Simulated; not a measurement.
# Sc4Ge4Mg2, PBE: a self-consistent calculation at fixed positions

Program: an electronic-structure code (development build), plane waves with its own PAW datasets. The cell is a known structure type with other elements put in, then strained and with its atoms displaced. It was generated, and needn't be a real material.

## Input

Lengths are in Å, energies in eV and positions fractional. Keys for the starting density, mixing and convergence are left out.

```yaml
crystal:
  lattice:
    - [7.209499, -0.068724, 0.03812]
    - [-0.068724, 6.6999, 0.045072]
    - [0.020859, 0.024663, 3.919638]
  atoms:
    - { symbol: Sc, position: [0.166433, 0.662451, 0.490572] }
    - { symbol: Sc, position: [0.320009, 0.172687, 0.493539] }
    - { symbol: Sc, position: [0.829494, 0.328619, 0.49146] }
    - { symbol: Sc, position: [0.672794, 0.822994, 0.459968] }
    - { symbol: Ge, position: [0.384308, 0.885605, 0.993534] }
    - { symbol: Ge, position: [0.118379, 0.379386, 0.999616] }
    - { symbol: Ge, position: [0.631664, 0.127532, 0.987838] }
    - { symbol: Ge, position: [0.864599, 0.625598, 0.993918] }
    - { symbol: Mg, position: [0.999174, 0.010904, 0.002938] }
    - { symbol: Mg, position: [0.498559, 0.500263, 0.982678] }
kpoints:
  mp_grid: { grid: [3, 3, 5], shift: [0.5, 0.5, 0.0] }
magnetization:
  spin_polarized: false
scf:
  occupations: { method: gaussian, width: 0.0581 }
  lower_state_search: "off"
hamiltonian:
  pseudopotentials: { kind: paw }
  xc: pbe
basis:
  ecutwfc: 420
```

## Result

- Free energy: -29577.2672 eV per cell, -2957.7267 eV per atom (its zero depends on the PAW datasets)
- Energy extrapolated to zero smearing: -29577.2648 eV per cell
- Valence electrons: 120
- k-points at the start of the run: 23
- Spin: not polarised

Electrons near each atom are the smooth valence density's integral over a sphere (radii in Å: Sc 1.40, Ge 1.40, Mg 1.40). The spheres may overlap, only waves up to 11 Å⁻¹ are summed, and the values aren't ionic charges.

| Atom | Electrons |
|---|---|
| Sc 1 | 9.54 |
| Sc 2 | 9.54 |
| Sc 3 | 9.60 |
| Sc 4 | 9.58 |
| Ge 5 | 13.22 |
| Ge 6 | 13.28 |
| Ge 7 | 13.25 |
| Ge 8 | 13.25 |
| Mg 9 | 9.08 |
| Mg 10 | 9.09 |

Long-wave Fourier components of the smooth valence density, as its integral over the cell times exp(-iG·r), in electrons:

| h k l | d, Å | Re | Im |
|---|---|---|---|
| 1 0 0 | 7.208 | 0.49 | 1.80 |
| 0 1 0 | 6.699 | -0.64 | -1.25 |
| 1 -1 0 | 4.956 | -14.0 | 1.31 |
| 1 1 0 | 4.859 | -16.1 | -1.59 |
| 0 0 1 | 3.919 | 29.5 | -0.66 |
| 2 0 0 | 3.604 | -1.10 | -0.46 |
| 1 0 1 | 3.459 | -0.25 | 0.73 |
| 1 0 -1 | 3.428 | -1.65 | 2.68 |
| 0 1 1 | 3.402 | 2.26 | -1.46 |
| 0 1 -1 | 3.364 | -0.48 | 0.32 |
| 0 2 0 | 3.349 | 1.39 | -1.75 |
| 2 -1 0 | 3.200 | 9.01 | 0.98 |
| 2 1 0 | 3.148 | -8.24 | 1.20 |
| 1 -1 -1 | 3.078 | -1.46 | 1.55 |

This state isn't known to be the ground state.
